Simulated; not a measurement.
# GeSm, a composed functional: a self-consistent calculation at fixed positions

Program: an electronic-structure code (development build), plane waves with its own PAW datasets. The cell is a known structure type with other elements put in, then strained and with its atoms displaced. It was generated, and needn't be a real material.

## Input

Lengths are in Å, energies in eV and positions fractional. Keys for the starting density, mixing and convergence are left out.

```yaml
crystal:
  lattice:
    - [0.00625, 2.987055, 2.862572]
    - [2.958271, 0.013242, 2.85558]
    - [3.014832, 3.036624, -0.043319]
  atoms:
    - { symbol: Ge, position: [0.573913, 0.415426, 0.483743] }
    - { symbol: Sm, position: [0.954315, 0.982254, 0.01597] }
kpoints:
  mp_grid: { grid: [5, 5, 5], shift: [0.0, 0.0, 0.0] }
magnetization:
  spin_polarized: false
scf:
  occupations: { method: fermi_dirac }
  lower_state_search: "off"
hamiltonian:
  pseudopotentials: { kind: paw }
  xc: { exchange: { rpw86: 0.45, pbe: 0.55 }, correlation: pbe }
basis:
  ecutwfc: 420
```

## Result

- Free energy: -12577.7155 eV per cell, -6288.8578 eV per atom (its zero depends on the PAW datasets)
- Energy extrapolated to zero smearing: -12577.3545 eV per cell
- Valence electrons: 30
- k-points at the start of the run: 63
- Spin: not polarised

Electrons near each atom are the smooth valence density's integral over a sphere (radii in Å: Ge 1.40, Sm 1.40). The spheres may overlap, only waves up to 11 Å⁻¹ are summed, and the values aren't ionic charges.

| Atom | Electrons |
|---|---|
| Ge 1 | 13.09 |
| Sm 2 | 13.75 |

Long-wave Fourier components of the smooth valence density, as its integral over the cell times exp(-iG·r), in electrons:

| h k l | d, Å | Re | Im |
|---|---|---|---|
| 0 0 1 | 3.469 | -0.68 | -2.08 |
| 1 1 1 | 3.401 | -1.02 | 1.10 |
| 1 0 0 | 3.394 | -0.05 | 7.45 |
| 0 1 0 | 3.383 | 0.61 | -4.21 |
| 1 0 1 | 3.005 | 17.5 | -1.88 |
| 0 1 1 | 2.983 | 16.3 | 5.86 |
| 1 1 0 | 2.880 | 17.0 | 3.80 |
| 1 1 2 | 2.139 | 12.9 | 3.17 |
| 1 -1 0 | 2.095 | 9.52 | -5.36 |
| 0 1 -1 | 2.092 | 12.2 | 4.26 |
| 1 0 -1 | 2.090 | 11.4 | -1.94 |
| 2 1 1 | 2.067 | 11.6 | 0.81 |
| 1 2 1 | 2.054 | 10.5 | 6.88 |
| 1 0 2 | 1.823 | -2.21 | 2.05 |

This state isn't known to be the ground state.
